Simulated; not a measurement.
# Te4In2Li2, BLYP: a self-consistent calculation at fixed positions

Program: an electronic-structure code (development build), plane waves with its own PAW datasets. The cell is a known structure type with other elements put in, at an estimated volume. It was generated, and needn't be a real material.

## Input

Lengths are in Å, energies in eV and positions fractional. Keys for the starting density, mixing and convergence are left out.

```yaml
crystal:
  lattice:
    - [0.0, 6.521492, 0.0]
    - [6.521492, 0.0, 0.0]
    - [3.260746, 3.260746, -6.001452]
  atoms:
    - { symbol: Te, position: [0.375, 0.35577, 0.75] }
    - { symbol: Te, position: [0.64423, 0.125, 0.25] }
    - { symbol: Te, position: [0.875, 0.89423, 0.75] }
    - { symbol: Te, position: [0.10577, 0.625, 0.25] }
    - { symbol: In, position: [0.0, 0.0, 0.0] }
    - { symbol: In, position: [0.75, 0.25, 0.5] }
    - { symbol: Li, position: [0.5, 0.5, 0.0] }
    - { symbol: Li, position: [0.25, 0.75, 0.5] }
kpoints:
  mp_grid: { grid: [3, 3, 3], shift: [0.0, 0.0, 0.0] }
magnetization:
  spin_polarized: false
scf:
  occupations: { method: fermi_dirac }
  lower_state_search: "off"
hamiltonian:
  pseudopotentials: { kind: paw }
  xc: blyp
basis:
  ecutwfc: 420
```

## Result

- Free energy: -39631.1895 eV per cell, -4953.8987 eV per atom (its zero depends on the PAW datasets)
- Energy extrapolated to zero smearing: -39631.1895 eV per cell
- Valence electrons: 96
- k-points at the start of the run: 6
- Spin: not polarised

Electrons near each atom are the smooth valence density's integral over a sphere (radii in Å: Te 1.40, In 1.40, Li 1.40). The spheres may overlap, only waves up to 11 Å⁻¹ are summed, and the values aren't ionic charges.

| Atom | Electrons |
|---|---|
| Te 1 | 14.27 |
| Te 2 | 14.27 |
| Te 3 | 14.27 |
| Te 4 | 14.27 |
| In 5 | 11.64 |
| In 6 | 11.64 |
| Li 7 | 2.58 |
| Li 8 | 2.58 |

Long-wave Fourier components of the smooth valence density, as its integral over the cell times exp(-iG·r), in electrons:

| h k l | d, Å | Re | Im |
|---|---|---|---|
| 0 1 0 | 5.730 | 10.7 | -10.7 |
| 1 0 0 | 5.730 | 10.7 | 10.7 |
| 0 1 1 | 5.730 | 10.7 | 10.7 |
| 1 0 1 | 5.730 | 10.7 | -10.7 |
| 1 1 0 | 3.657 | 21.5 | 43.7 |
| 1 1 2 | 3.657 | 21.5 | -43.7 |
| 1 -1 1 | 3.657 | 21.5 | 43.7 |
| 1 -1 -1 | 3.657 | 21.5 | -43.7 |
| 0 1 -1 | 3.410 | 4.50 | 4.50 |
| 1 0 -1 | 3.410 | 4.50 | -4.50 |
| 0 1 2 | 3.410 | 4.50 | -4.50 |
| 1 0 2 | 3.410 | 4.50 | 4.50 |
| 0 2 1 | 3.261 | -19.9 | 0.00 |
| 2 0 1 | 3.261 | -19.9 | 0.00 |

This state isn't known to be the ground state.
